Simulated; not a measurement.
# NiCr2S4Co2Te4, a composed functional: a self-consistent calculation at fixed positions

Program: an electronic-structure code (development build), plane waves with its own PAW datasets. The cell is a stack of two films. It was generated, and needn't be a real material.

## Input

Lengths are in Å, energies in eV and positions fractional. Keys for the starting density, mixing and convergence are left out.

```yaml
crystal:
  lattice:
    - [3.739139, -0.000676, -0.044015]
    - [0.876804, -6.275847, 0.063755]
    - [-0.132596, -0.129691, 11.194667]
  atoms:
    - { symbol: Ni, position: [0.400472, 0.140412, 0.382384] }
    - { symbol: Cr, position: [0.977878, 0.984373, 0.060823] }
    - { symbol: Cr, position: [0.608067, 0.750247, 0.269619] }
    - { symbol: S, position: [0.748647, 0.412412, 0.371447] }
    - { symbol: S, position: [0.028209, 0.863599, 0.396516] }
    - { symbol: S, position: [0.128653, 0.624214, 0.130702] }
    - { symbol: S, position: [0.420839, 0.09958, 0.182589] }
    - { symbol: Co, position: [0.112795, 0.049512, 0.76294] }
    - { symbol: Co, position: [0.621387, 0.555029, 0.507221] }
    - { symbol: Te, position: [0.086071, 0.417086, 0.880376] }
    - { symbol: Te, position: [0.584653, 0.925525, 0.908178] }
    - { symbol: Te, position: [0.087692, 0.69045, 0.662411] }
    - { symbol: Te, position: [0.60722, 0.196685, 0.620837] }
kpoints:
  mp_grid: { grid: [5, 3, 2], shift: [0.5, 0.5, 0.5] }
magnetization:
  spin_polarized: false
scf:
  occupations: { method: fermi_dirac }
  lower_state_search: "off"
hamiltonian:
  pseudopotentials: { kind: paw }
  xc: { exchange: { slater: 0.86, pbe: 0.14 }, correlation: pbe }
basis:
  ecutwfc: 420
```

## Result

- Free energy: -53096.5819 eV per cell, -4084.3525 eV per atom (its zero depends on the PAW datasets)
- Energy extrapolated to zero smearing: -53096.3119 eV per cell
- Valence electrons: 168
- k-points at the start of the run: 15
- Spin: not polarised

Electrons near each atom are the smooth valence density's integral over a sphere (radii in Å: Ni 1.38, Cr 1.40, S 1.32, Co 1.39, Te 1.40). The spheres may overlap, only waves up to 11 Å⁻¹ are summed, and the values aren't ionic charges.

| Atom | Electrons |
|---|---|
| Ni 1 | 17.60 |
| Cr 2 | 13.54 |
| Cr 3 | 13.38 |
| S 4 | 5.84 |
| S 5 | 5.19 |
| S 6 | 5.12 |
| S 7 | 5.33 |
| Co 8 | 16.84 |
| Co 9 | 17.19 |
| Te 10 | 13.91 |
| Te 11 | 14.27 |
| Te 12 | 14.03 |
| Te 13 | 14.05 |

Long-wave Fourier components of the smooth valence density, as its integral over the cell times exp(-iG·r), in electrons:

| h k l | d, Å | Re | Im |
|---|---|---|---|
| 0 0 1 | 11.190 | -14.6 | 12.5 |
| 0 1 0 | 6.274 | 22.6 | 2.26 |
| 0 0 2 | 5.595 | -2.82 | 13.2 |
| 0 1 1 | 5.528 | 27.8 | 6.12 |
| 0 1 -1 | 5.419 | 11.5 | 6.28 |
| 0 1 2 | 4.225 | -2.57 | 0.96 |
| 0 1 -2 | 4.128 | -24.3 | -7.83 |
| 0 0 3 | 3.730 | 7.28 | -1.21 |
| 1 0 0 | 3.702 | -5.85 | -0.23 |
| 1 0 -1 | 3.543 | 18.4 | -32.7 |
| 1 0 1 | 3.487 | 37.0 | 15.5 |
| 1 1 0 | 3.402 | -11.8 | -1.53 |
| 1 1 -1 | 3.266 | -2.41 | -8.08 |
| 1 1 1 | 3.244 | -14.5 | 12.9 |

This state isn't known to be the ground state.
